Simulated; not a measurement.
# NaS2Lu2, HSE06: a self-consistent calculation at fixed positions

Program: an electronic-structure code (development build), plane waves with its own PAW datasets. The system is an isolated atom, molecule or cluster in a periodic box.

## Input

Lengths are in Å, energies in eV and positions fractional. Keys for the starting density, mixing and convergence are left out.

```yaml
crystal:
  lattice:
    - [13.134767, 0.0, 0.0]
    - [0.0, 13.71014, 0.0]
    - [0.0, 0.0, 13.315519]
  atoms:
    - { symbol: Na, position: [0.43960583, 0.631772598, 0.37914027] }
    - { symbol: S, position: [0.38435774, 0.606896701, 0.588613092] }
    - { symbol: Lu, position: [0.557394391, 0.525268998, 0.62085973] }
    - { symbol: S, position: [0.61564226, 0.535042971, 0.444800188] }
    - { symbol: Lu, position: [0.535146998, 0.368227402, 0.397862538] }
kpoints:
  mp_grid: { grid: [1, 1, 1], shift: [0, 0, 0] }
magnetization:
  spin_polarized: true
scf:
  occupations: { method: fermi_dirac }
hamiltonian:
  pseudopotentials: { kind: paw }
  xc: hse06
basis:
  ecutwfc: 420
```

## Result

- Free energy: -32755.6302 eV per cell, -6551.1260 eV per atom (its zero depends on the PAW datasets)
- Valence electrons: 71
- k-points at the start of the run: 1
- Spin: collinear
- Total spin moment of the cell: about 1.0 μB

Electrons near each atom are the smooth valence density's integral over a sphere (radii in Å: Na 1.40, S 1.32, Lu 1.40). The spheres may overlap, only waves up to 11 Å⁻¹ are summed, and the values aren't ionic charges. The spin moments are the program's own, from other spheres that don't overlap.

| Atom | Electrons | Spin moment, μB |
|---|---|---|
| Na 1 | 8.15 | 0.00 |
| S 2 | 5.20 | 0.03 |
| Lu 3 | 22.80 | 0.10 |
| S 4 | 5.41 | 0.03 |
| Lu 5 | 22.59 | 0.02 |

Long-wave Fourier components of the smooth valence density, as its integral over the cell times exp(-iG·r), in electrons:

| h k l | d, Å | Re | Im |
|---|---|---|---|
| 0 1 0 | 13.710 | -56.8 | -2.65 |
| 0 0 1 | 13.316 | -54.0 | -2.36 |
| 1 0 0 | 13.135 | -63.1 | 10.5 |
| 0 1 1 | 9.552 | 32.8 | -0.67 |
| 0 1 -1 | 9.552 | 53.5 | 5.46 |
| 1 1 0 | 9.485 | 56.6 | -6.06 |
| 1 -1 0 | 9.485 | 43.8 | -14.3 |
| 1 0 1 | 9.351 | 46.7 | -5.16 |
| 1 0 -1 | 9.351 | 49.0 | -11.1 |
| 1 1 1 | 7.725 | -31.5 | 3.64 |
| 1 1 -1 | 7.725 | -54.5 | 4.95 |
| 1 -1 1 | 7.725 | -40.7 | 16.8 |
| 1 -1 -1 | 7.725 | -25.5 | 6.16 |
| 0 2 0 | 6.855 | 25.1 | -0.14 |

This state isn't known to be the ground state.
